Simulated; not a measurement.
# Cu2Si2Sr, a composed functional: a self-consistent calculation at fixed positions

Program: an electronic-structure code (development build), plane waves with its own PAW datasets. The cell is a slab in vacuum. It was generated, and needn't be a real material.

## Input

Lengths are in Å, energies in eV and positions fractional. Keys for the starting density, mixing and convergence are left out.

```yaml
crystal:
  lattice:
    - [4.061017, 0.0, 0.0]
    - [1.740231, -5.431961, 0.0]
    - [0.0, 0.0, 11.633571]
  atoms:
    - { symbol: Cu, position: [0.729811, 0.501754, 0.052208] }
    - { symbol: Cu, position: [0.169091, 0.720818, 0.224374] }
    - { symbol: Si, position: [0.361723, 0.332845, 0.095645] }
    - { symbol: Si, position: [0.563099, 0.8961, 0.185902] }
    - { symbol: Sr, position: [0.888563, 0.271473, 0.291416] }
kpoints:
  mp_grid: { grid: [5, 4, 1], shift: [0.5, 0.0, 0.0] }
magnetization:
  spin_polarized: false
scf:
  occupations: { method: fermi_dirac }
  lower_state_search: "off"
hamiltonian:
  pseudopotentials: { kind: paw }
  xc:
    exchange: { pbe: { weight: 1.0, kappa: 0.88, mu: 0.2718 } }
    correlation: lda
basis:
  ecutwfc: 420
```

## Result

- Free energy: -18295.6362 eV per cell, -3659.1272 eV per atom (its zero depends on the PAW datasets)
- Energy extrapolated to zero smearing: -18295.5900 eV per cell
- Valence electrons: 56
- k-points at the start of the run: 11
- Spin: not polarised

Electrons near each atom are the smooth valence density's integral over a sphere (radii in Å: Cu 1.40, Si 1.40, Sr 1.40). The spheres may overlap, only waves up to 11 Å⁻¹ are summed, and the values aren't ionic charges.

| Atom | Electrons |
|---|---|
| Cu 1 | 18.59 |
| Cu 2 | 18.69 |
| Si 3 | 3.52 |
| Si 4 | 3.41 |
| Sr 5 | 8.10 |

Long-wave Fourier components of the smooth valence density, as its integral over the cell times exp(-iG·r), in electrons:

| h k l | d, Å | Re | Im |
|---|---|---|---|
| 0 0 1 | 11.634 | 22.9 | -38.9 |
| 0 0 2 | 5.817 | -10.6 | -17.3 |
| 0 1 0 | 5.432 | -20.6 | 9.28 |
| 0 1 1 | 4.922 | -6.52 | 11.5 |
| 0 1 -1 | 4.922 | -26.7 | -5.08 |
| 0 1 2 | 3.970 | -3.45 | -0.85 |
| 0 1 -2 | 3.970 | -18.0 | -21.4 |
| 0 0 3 | 3.878 | 3.45 | 4.18 |
| 1 0 0 | 3.867 | 7.33 | 4.89 |
| 1 1 0 | 3.735 | 14.9 | -9.20 |
| 1 0 1 | 3.670 | -8.44 | 1.80 |
| 1 0 -1 | 3.670 | 1.91 | 19.8 |
| 1 1 1 | 3.556 | 2.72 | -24.3 |
| 1 1 -1 | 3.556 | 1.12 | 2.81 |

This state isn't known to be the ground state.
